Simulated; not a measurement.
# La2PdO4, PBEsol: a self-consistent calculation at fixed positions

Program: an electronic-structure code (development build), plane waves with its own PAW datasets. The cell is a slab in vacuum. It was generated, and needn't be a real material.

## Input

Lengths are in Å, energies in eV and positions fractional. Keys for the starting density, mixing and convergence are left out.

```yaml
crystal:
  lattice:
    - [7.119794, 0.0, 0.0]
    - [2.454636, 5.393836, 0.0]
    - [0.0, 0.0, 15.824579]
  atoms:
    - { symbol: La, position: [0.297067, 0.723214, 0.132295] }
    - { symbol: La, position: [0.701704, 0.020594, 0.14625] }
    - { symbol: Pd, position: [0.994469, 0.375424, 0.14607] }
    - { symbol: O, position: [0.994988, 0.62535, 0.050242] }
    - { symbol: O, position: [0.994458, 0.131378, 0.047798] }
    - { symbol: O, position: [0.508678, 0.892706, 0.041293] }
    - { symbol: O, position: [0.488223, 0.390927, 0.036959] }
kpoints:
  mp_grid: { grid: [3, 4, 1], shift: [0.0, 0.5, 0.0] }
magnetization:
  spin_polarized: false
scf:
  occupations: { method: fermi_dirac }
  lower_state_search: "off"
hamiltonian:
  pseudopotentials: { kind: paw }
  xc: pbesol
basis:
  ecutwfc: 420
```

## Result

- Free energy: -21464.5869 eV per cell, -3066.3696 eV per atom (its zero depends on the PAW datasets)
- Energy extrapolated to zero smearing: -21464.4626 eV per cell
- Valence electrons: 64
- k-points at the start of the run: 6
- Spin: not polarised

Electrons near each atom are the smooth valence density's integral over a sphere (radii in Å: La 1.40, Pd 1.40, O 0.95). The spheres may overlap, only waves up to 11 Å⁻¹ are summed, and the values aren't ionic charges.

| Atom | Electrons |
|---|---|
| La 1 | 8.13 |
| La 2 | 8.09 |
| Pd 3 | 17.06 |
| O 4 | 5.31 |
| O 5 | 5.31 |
| O 6 | 5.33 |
| O 7 | 5.32 |

Long-wave Fourier components of the smooth valence density, as its integral over the cell times exp(-iG·r), in electrons:

| h k l | d, Å | Re | Im |
|---|---|---|---|
| 0 0 1 | 15.825 | 47.4 | -36.2 |
| 0 0 2 | 7.912 | 12.6 | -46.2 |
| 1 0 0 | 6.480 | 11.3 | 0.81 |
| 1 0 1 | 5.997 | 7.25 | -9.79 |
| 1 0 -1 | 5.997 | 5.40 | 9.95 |
| 0 1 0 | 5.394 | -5.05 | -4.81 |
| 1 1 0 | 5.385 | -5.21 | -4.55 |
| 0 0 3 | 5.275 | -12.3 | -29.6 |
| 0 1 1 | 5.105 | -7.16 | 1.32 |
| 0 1 -1 | 5.105 | 0.83 | -6.39 |
| 1 1 1 | 5.098 | -6.75 | 1.77 |
| 1 1 -1 | 5.098 | 1.05 | -6.99 |
| 1 0 2 | 5.013 | -3.79 | -12.7 |
| 1 0 -2 | 5.013 | -4.69 | 10.5 |

This state isn't known to be the ground state.
